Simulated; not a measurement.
# K6B2P4, a composed functional: a self-consistent calculation at fixed positions

Program: an electronic-structure code (development build), plane waves with its own PAW datasets. The cell matches entry 8103458 of the Crystallography Open Database, at 1.030 times its volume per atom.

## Input

Lengths are in Å, energies in eV and positions fractional. Keys for the starting density, mixing and convergence are left out.

```yaml
crystal:
  lattice:
    - [4.727102, 4.490797, 0.0]
    - [4.727102, -4.490797, 0.0]
    - [3.259559, 0.0, -8.498088]
  atoms:
    - { symbol: K, position: [0.15584, 0.25552, 0.51826] }
    - { symbol: K, position: [0.74448, 0.84416, 0.98174] }
    - { symbol: K, position: [0.84416, 0.74448, 0.48174] }
    - { symbol: K, position: [0.25552, 0.15584, 0.01826] }
    - { symbol: B, position: [0.71851, 0.28149, 0.75] }
    - { symbol: B, position: [0.28149, 0.71851, 0.25] }
    - { symbol: K, position: [0.34576, 0.65424, 0.75] }
    - { symbol: K, position: [0.65424, 0.34576, 0.25] }
    - { symbol: P, position: [0.59556, 0.15006, 0.64501] }
    - { symbol: P, position: [0.84994, 0.40444, 0.85499] }
    - { symbol: P, position: [0.40444, 0.84994, 0.35499] }
    - { symbol: P, position: [0.15006, 0.59556, 0.14501] }
kpoints:
  mp_grid: { grid: [3, 3, 2], shift: [0.0, 0.0, 0.0] }
magnetization:
  spin_polarized: false
scf:
  occupations: { method: fermi_dirac }
  lower_state_search: "off"
hamiltonian:
  pseudopotentials: { kind: paw }
  xc:
    exchange: { pbe: { weight: 1.0, kappa: 1.138, mu: 0.1916 } }
    correlation: pbe
basis:
  ecutwfc: 420
```

## Result

- Free energy: -12521.0431 eV per cell, -1043.4203 eV per atom (its zero depends on the PAW datasets)
- Energy extrapolated to zero smearing: -12521.0430 eV per cell
- Valence electrons: 80
- k-points at the start of the run: 8
- Spin: not polarised

Electrons near each atom are the smooth valence density's integral over a sphere (radii in Å: K 1.40, B 1.15, P 1.39). The spheres may overlap, only waves up to 11 Å⁻¹ are summed, and the values aren't ionic charges.

| Atom | Electrons |
|---|---|
| K 1 | 7.83 |
| K 2 | 7.83 |
| K 3 | 7.83 |
| K 4 | 7.83 |
| B 5 | 3.05 |
| B 6 | 3.05 |
| K 7 | 7.82 |
| K 8 | 7.82 |
| P 9 | 4.66 |
| P 10 | 4.66 |
| P 11 | 4.66 |
| P 12 | 4.66 |

Long-wave Fourier components of the smooth valence density, as the integral over the cell of the density times exp(-iG·r), in electrons:

| h k l | d, Å | Re | Im |
|---|---|---|---|
| 0 1 0 | 6.296 | -3.72 | 0.00 |
| 1 0 0 | 6.296 | -3.72 | 0.00 |
| 0 1 1 | 5.819 | 3.49 | 0.00 |
| 1 0 1 | 5.819 | -3.49 | 0.00 |
| 0 1 -1 | 4.535 | 1.02 | 0.00 |
| 1 0 -1 | 4.535 | -1.02 | 0.00 |
| 1 -1 0 | 4.491 | 0.08 | 0.00 |
| 1 1 0 | 4.414 | -5.47 | 0.00 |
| 0 0 2 | 4.249 | 5.02 | 0.00 |
| 0 1 2 | 4.032 | 7.92 | 0.00 |
| 1 0 2 | 4.032 | 7.92 | 0.00 |
| 1 -1 1 | 3.970 | -8.74 | 0.00 |
| 1 -1 -1 | 3.970 | 8.74 | 0.00 |
| 1 1 2 | 3.820 | -27.3 | 0.00 |

This state isn't known to be the ground state.
